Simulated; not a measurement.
# B2Lu, PBE: a self-consistent calculation at fixed positions

Program: an electronic-structure code (development build), plane waves with its own PAW datasets. The cell is strained, with displaced atoms. It was generated, and needn't be a real material.

## Input

Lengths are in Å, energies in eV and positions fractional. Keys for the starting density, mixing and convergence are left out.

```yaml
crystal:
  lattice:
    - [3.214296, -0.000875, 0.017197]
    - [-1.607906, 2.782327, -0.038245]
    - [0.019645, -0.039106, 3.642668]
  atoms:
    - { symbol: B, position: [0.307513, 0.674286, 0.543596] }
    - { symbol: B, position: [0.679878, 0.326438, 0.499702] }
    - { symbol: Lu, position: [0.010061, 0.981976, 0.963703] }
kpoints:
  mp_grid: { grid: [6, 6, 5], shift: [0.5, 0.0, 0.5] }
magnetization:
  spin_polarized: false
scf:
  occupations: { method: fermi_dirac }
hamiltonian:
  pseudopotentials: { kind: paw }
  xc: pbe
basis:
  ecutwfc: 420
```

## Result

- Free energy: -15045.7487 eV per cell, -5015.2496 eV per atom (its zero depends on the PAW datasets)
- Energy extrapolated to zero smearing: -15045.7337 eV per cell
- Valence electrons: 31
- k-points at the start of the run: 90
- Spin: not polarised

Electrons near each atom are the smooth valence density's integral over a sphere (radii in Å: B 1.15, Lu 1.40). The spheres may overlap, only waves up to 11 Å⁻¹ are summed, and the values aren't ionic charges.

| Atom | Electrons |
|---|---|
| B 1 | 3.20 |
| B 2 | 3.13 |
| Lu 3 | 23.37 |

Long-wave Fourier components of the smooth valence density, as the integral over the cell of the density times exp(-iG·r), in electrons:

| h k l | d, Å | Re | Im |
|---|---|---|---|
| 0 0 1 | 3.642 | 15.0 | 4.87 |
| 1 -1 0 | 2.784 | 14.5 | -2.96 |
| 1 0 0 | 2.783 | 15.4 | -1.09 |
| 0 1 0 | 2.781 | 15.2 | 1.87 |
| 0 1 -1 | 2.234 | 14.7 | -1.46 |
| 1 -1 1 | 2.233 | 14.7 | 0.62 |
| 1 0 -1 | 2.213 | 13.6 | -3.86 |
| 1 0 1 | 2.210 | 14.4 | 2.17 |
| 1 -1 -1 | 2.191 | 13.6 | -5.13 |
| 0 1 1 | 2.188 | 13.3 | 4.47 |
| 0 0 2 | 1.821 | 10.6 | 4.74 |
| 2 -1 0 | 1.607 | 9.42 | -2.24 |
| 1 -2 0 | 1.606 | 9.32 | -2.69 |
| 1 1 0 | 1.606 | 9.64 | 0.48 |

This state isn't known to be the ground state.
